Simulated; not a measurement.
# NiZrF6, r2SCAN +U: a self-consistent calculation at fixed positions

Program: an electronic-structure code (development build), plane waves with its own PAW datasets. The cell is a known structure type with other elements put in, at an estimated volume. It was generated, and needn't be a real material.

## Input

Lengths are in Å, energies in eV and positions fractional. Keys for the starting density, mixing and convergence are left out.

```yaml
crystal:
  lattice:
    - [5.43714343, 0.0, 0.0]
    - [-2.71857171, 4.70870898, 0.0]
    - [-2.71857171, 1.56956966, 4.63606531]
  atoms:
    - { symbol: Ni, position: [0.0, 0.0, 0.0] }
    - { symbol: Zr, position: [0.5, 0.5, 0.5] }
    - { symbol: F, position: [0.168, 0.249, 0.252] }
    - { symbol: F, position: [0.751, 0.667, 0.252] }
    - { symbol: F, position: [0.333, 0.832, 0.252] }
    - { symbol: F, position: [0.832, 0.751, 0.748] }
    - { symbol: F, position: [0.249, 0.333, 0.748] }
    - { symbol: F, position: [0.667, 0.168, 0.748] }
kpoints:
  mp_grid: { grid: [4, 4, 4], shift: [0.0, 0.0, 0.5] }
magnetization:
  spin_polarized: true
scf:
  occupations: { method: fermi_dirac }
hamiltonian:
  pseudopotentials: { kind: paw }
  xc: r2scan
  hubbard:
    projectors: all-electron-ortho-atomic
    sites: [{ species: Ni, l: d, u_eff: 3.6 }]
basis:
  ecutwfc: 500
```

## Result

- Free energy: -14907.9187 eV per cell, -1863.4898 eV per atom (its zero depends on the PAW datasets)
- Energy extrapolated to zero smearing: -14907.9187 eV per cell
- Valence electrons: 72
- k-points at the start of the run: 12
- Spin: collinear
- Total spin moment of the cell: about 2.0 μB

Electrons near each atom are the smooth valence density's integral over a sphere (radii in Å: Ni 1.38, Zr 1.40, F 0.96). The spheres may overlap, only waves up to 11 Å⁻¹ are summed, and the values aren't ionic charges. The spin moments are the program's own, from other spheres that don't overlap.

| Atom | Electrons | Spin moment, μB |
|---|---|---|
| Ni 1 | 17.46 | 1.78 |
| Zr 2 | 10.49 | 0.01 |
| F 3 | 6.79 | 0.02 |
| F 4 | 6.79 | 0.02 |
| F 5 | 6.79 | 0.02 |
| F 6 | 6.79 | 0.02 |
| F 7 | 6.79 | 0.02 |
| F 8 | 6.79 | 0.02 |

Eigenvalues of the Hubbard occupation matrices (spin up; spin down):

- Ni 1 3d: 1.00 1.00 1.00 1.00 1.00; 0.08 0.08 1.00 1.00 1.00

Long-wave Fourier components of the smooth valence density, as its integral over the cell times exp(-iG·r), in electrons:

| h k l | d, Å | Re | Im |
|---|---|---|---|
| 0 0 1 | 4.636 | 6.75 | 0.00 |
| 1 0 0 | 4.460 | 7.28 | 0.00 |
| 0 1 0 | 4.460 | 7.28 | 0.00 |
| 1 -1 -1 | 4.460 | 7.28 | 0.00 |
| 0 1 1 | 3.899 | 31.0 | 0.00 |
| 1 0 -1 | 3.899 | 31.0 | 0.00 |
| 1 -1 0 | 3.899 | 31.0 | 0.00 |
| 0 1 -1 | 2.797 | 10.4 | 0.00 |
| 1 0 1 | 2.797 | 10.4 | 0.00 |
| 1 -1 -2 | 2.797 | 10.4 | 0.00 |
| 1 1 0 | 2.719 | 5.15 | 0.00 |
| 1 -2 -1 | 2.719 | 5.15 | 0.00 |
| 2 -1 -1 | 2.719 | 5.15 | 0.00 |
| 1 0 -2 | 2.395 | 7.35 | 0.00 |

This state isn't known to be the ground state.
